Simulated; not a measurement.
# ReF6K2, r2SCAN: a self-consistent calculation at fixed positions

Program: an electronic-structure code (development build), plane waves with its own PAW datasets. The cell is disordered. It was generated, and needn't be a real material.

## Input

Lengths are in Å, energies in eV and positions fractional. Keys for the starting density, mixing and convergence are left out.

```yaml
crystal:
  lattice:
    - [5.418308, 0.408551, -0.840642]
    - [1.127987, 4.30579, -0.445543]
    - [-0.828583, -0.98166, 6.861168]
  atoms:
    - { symbol: Re, position: [0.458766, 0.384018, 0.364032] }
    - { symbol: F, position: [0.743344, 0.68453, 0.622396] }
    - { symbol: F, position: [0.601975, 0.840506, 0.400083] }
    - { symbol: F, position: [0.89151, 0.946843, 0.813497] }
    - { symbol: F, position: [0.667503, 0.417444, 0.725025] }
    - { symbol: F, position: [0.408159, 0.813935, 0.616513] }
    - { symbol: F, position: [0.700452, 0.631877, 0.173052] }
    - { symbol: K, position: [0.195673, 0.336002, 0.8484] }
    - { symbol: K, position: [0.00273, 0.028788, 0.224748] }
kpoints:
  mp_grid: { grid: [4, 4, 3], shift: [0.5, 0.5, 0.0] }
magnetization:
  spin_polarized: false
scf:
  occupations: { method: fermi_dirac }
  lower_state_search: "off"
hamiltonian:
  pseudopotentials: { kind: paw }
  xc: r2scan
basis:
  ecutwfc: 500
```

## Result

- Free energy: -18806.5354 eV per cell, -2089.6150 eV per atom (its zero depends on the PAW datasets)
- Energy extrapolated to zero smearing: -18806.3625 eV per cell
- Valence electrons: 75
- k-points at the start of the run: 24
- Spin: not polarised

Electrons near each atom are the smooth valence density's integral over a sphere (radii in Å: Re 1.40, F 0.96, K 1.40). The spheres may overlap, only waves up to 11 Å⁻¹ are summed, and the values aren't ionic charges.

| Atom | Electrons |
|---|---|
| Re 1 | 12.98 |
| F 2 | 6.61 |
| F 3 | 6.66 |
| F 4 | 6.62 |
| F 5 | 6.59 |
| F 6 | 6.70 |
| F 7 | 6.65 |
| K 8 | 7.83 |
| K 9 | 7.87 |

Long-wave Fourier components of the smooth valence density, as the integral over the cell of the density times exp(-iG·r), in electrons:

| h k l | d, Å | Re | Im |
|---|---|---|---|
| 0 0 1 | 6.586 | -13.2 | 1.16 |
| 1 0 0 | 5.066 | -12.8 | 12.9 |
| 1 0 -1 | 4.494 | 19.6 | -8.65 |
| 0 1 0 | 4.139 | -5.39 | 6.44 |
| 1 1 -1 | 3.860 | -1.87 | 6.72 |
| 0 1 -1 | 3.845 | 3.74 | -6.70 |
| 1 1 0 | 3.770 | 1.14 | -5.49 |
| 1 0 1 | 3.664 | 16.5 | 2.30 |
| 0 0 2 | 3.293 | -18.4 | 4.14 |
| 0 1 1 | 3.241 | 0.97 | -7.79 |
| 1 0 -2 | 3.069 | -15.0 | -5.04 |
| 1 1 -2 | 3.015 | 11.8 | 0.37 |
| 1 1 1 | 2.891 | 2.56 | 1.01 |
| 0 1 -2 | 2.851 | -14.3 | 2.91 |

This state isn't known to be the ground state.
